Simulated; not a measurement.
# K2EuAlF6, r2SCAN: a self-consistent calculation at fixed positions

Program: an electronic-structure code (development build), plane waves with its own PAW datasets. The cell is a known structure type with other elements put in, at an estimated volume. It was generated, and needn't be a real material.

## Input

Lengths are in Å, energies in eV and positions fractional. Keys for the starting density, mixing and convergence are left out.

```yaml
crystal:
  lattice:
    - [0.0, 4.141046, 4.141046]
    - [4.141046, 0.0, 4.141046]
    - [4.141046, 4.141046, 0.0]
  atoms:
    - { symbol: K, position: [0.25, 0.25, 0.25] }
    - { symbol: K, position: [0.75, 0.75, 0.75] }
    - { symbol: Eu, position: [0.5, 0.5, 0.5] }
    - { symbol: Al, position: [0.0, 0.0, 0.0] }
    - { symbol: F, position: [0.7689, 0.2311, 0.2311] }
    - { symbol: F, position: [0.2311, 0.7689, 0.2311] }
    - { symbol: F, position: [0.2311, 0.7689, 0.7689] }
    - { symbol: F, position: [0.7689, 0.2311, 0.7689] }
    - { symbol: F, position: [0.2311, 0.2311, 0.7689] }
    - { symbol: F, position: [0.7689, 0.7689, 0.2311] }
kpoints:
  mp_grid: { grid: [4, 4, 4], shift: [0.0, 0.0, 0.0] }
magnetization:
  spin_polarized: false
scf:
  occupations: { method: fermi_dirac }
  lower_state_search: standard
hamiltonian:
  pseudopotentials: { kind: paw }
  xc: r2scan
basis:
  ecutwfc: 500
```

## Result

- Free energy: -17269.6059 eV per cell, -1726.9606 eV per atom (its zero depends on the PAW datasets)
- Energy extrapolated to zero smearing: -17269.5052 eV per cell
- Valence electrons: 80
- k-points at the start of the run: 36 (the crystal's symmetry wasn't imposed)
- Spin: not polarised

Electrons near each atom are the smooth valence density's integral over a sphere (radii in Å: K 1.40, Eu 1.40, Al 1.40, F 0.96). The spheres may overlap, only waves up to 11 Å⁻¹ are summed, and the values aren't ionic charges.

| Atom | Electrons |
|---|---|
| K 1 | 7.87 |
| K 2 | 7.87 |
| Eu 3 | 15.20 |
| Al 4 | 3.30 |
| F 5 | 6.79 |
| F 6 | 6.79 |
| F 7 | 6.79 |
| F 8 | 6.79 |
| F 9 | 6.79 |
| F 10 | 6.79 |

Long-wave Fourier components of the smooth valence density, as its integral over the cell times exp(-iG·r), in electrons:

| h k l | d, Å | Re | Im |
|---|---|---|---|
| 0 0 1 | 4.782 | -7.27 | 0.00 |
| 0 1 0 | 4.782 | -7.26 | 0.00 |
| 1 0 0 | 4.782 | -7.27 | 0.00 |
| 1 1 1 | 4.782 | -7.27 | 0.00 |
| 0 1 1 | 4.141 | 13.4 | 0.00 |
| 1 0 1 | 4.141 | 13.4 | 0.00 |
| 1 1 0 | 4.141 | 13.4 | 0.00 |
| 0 1 -1 | 2.928 | 9.52 | 0.00 |
| 1 0 -1 | 2.928 | 9.53 | 0.00 |
| 1 1 2 | 2.928 | 9.53 | 0.00 |
| 1 2 1 | 2.928 | 9.52 | 0.00 |
| 1 -1 0 | 2.928 | 9.52 | 0.00 |
| 2 1 1 | 2.928 | 9.53 | 0.00 |
| 0 1 2 | 2.497 | -9.26 | 0.00 |

This state isn't known to be the ground state.
